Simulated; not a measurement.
# K6Sn2, PBE: a self-consistent calculation at fixed positions

Program: an electronic-structure code (development build), plane waves with its own PAW datasets. The cell is a crystal's, with a point defect. It was generated, and needn't be a real material.

## Input

Lengths are in Å, energies in eV and positions fractional. Keys for the starting density, mixing and convergence are left out.

```yaml
crystal:
  lattice:
    - [3.053964, 5.271185, 0.055986]
    - [-3.113758, 5.305706, 0.018048]
    - [0.067331, 0.07586, 10.775209]
  atoms:
    - { symbol: K, position: [0.350463, 0.351906, 0.299511] }
    - { symbol: Sn, position: [0.658685, 0.732302, 0.735493] }
    - { symbol: K, position: [0.000532, 0.945569, 0.260824] }
    - { symbol: K, position: [0.978485, 0.030131, 0.72219] }
    - { symbol: K, position: [0.333198, 0.342002, 0.587298] }
    - { symbol: Sn, position: [0.678288, 0.69774, 0.073505] }
    - { symbol: K, position: [0.33999, 0.298034, 0.929497] }
    - { symbol: K, position: [0.684382, 0.678691, 0.411532] }
kpoints:
  mp_grid: { grid: [4, 4, 2], shift: [0.5, 0.5, 0.5] }
magnetization:
  spin_polarized: false
scf:
  occupations: { method: gaussian, width: 0.0362 }
  lower_state_search: "off"
hamiltonian:
  pseudopotentials: { kind: paw }
  xc: pbe
basis:
  ecutwfc: 420
```

## Result

- Free energy: -21273.6882 eV per cell, -2659.2110 eV per atom (its zero depends on the PAW datasets)
- Energy extrapolated to zero smearing: -21273.6842 eV per cell
- Valence electrons: 82
- k-points at the start of the run: 16
- Spin: not polarised

Electrons near each atom are the smooth valence density's integral over a sphere (radii in Å: K 1.40, Sn 1.40). The spheres may overlap, only waves up to 11 Å⁻¹ are summed, and the values aren't ionic charges.

| Atom | Electrons |
|---|---|
| K 1 | 7.85 |
| Sn 2 | 12.14 |
| K 3 | 7.84 |
| K 4 | 7.85 |
| K 5 | 7.85 |
| Sn 6 | 12.07 |
| K 7 | 7.82 |
| K 8 | 7.87 |

Long-wave Fourier components of the smooth valence density, as its integral over the cell times exp(-iG·r), in electrons:

| h k l | d, Å | Re | Im |
|---|---|---|---|
| 0 0 1 | 10.774 | -0.52 | 2.87 |
| 0 0 2 | 5.387 | -13.1 | -3.37 |
| 0 1 0 | 5.354 | -4.62 | 11.6 |
| 1 0 0 | 5.301 | -11.5 | 9.79 |
| 1 1 0 | 5.288 | -17.9 | -0.47 |
| 0 1 -1 | 4.802 | -0.66 | 0.69 |
| 1 0 1 | 4.791 | -4.44 | 2.01 |
| 0 1 1 | 4.787 | 1.39 | 7.00 |
| 1 1 1 | 4.774 | -0.74 | -8.44 |
| 1 0 -1 | 4.723 | -0.15 | 6.12 |
| 1 1 -1 | 4.721 | -8.99 | -0.44 |
| 1 0 2 | 3.813 | -4.45 | -3.73 |
| 0 1 -2 | 3.804 | -19.2 | -3.11 |
| 1 1 2 | 3.801 | -16.9 | -0.44 |

This state isn't known to be the ground state.
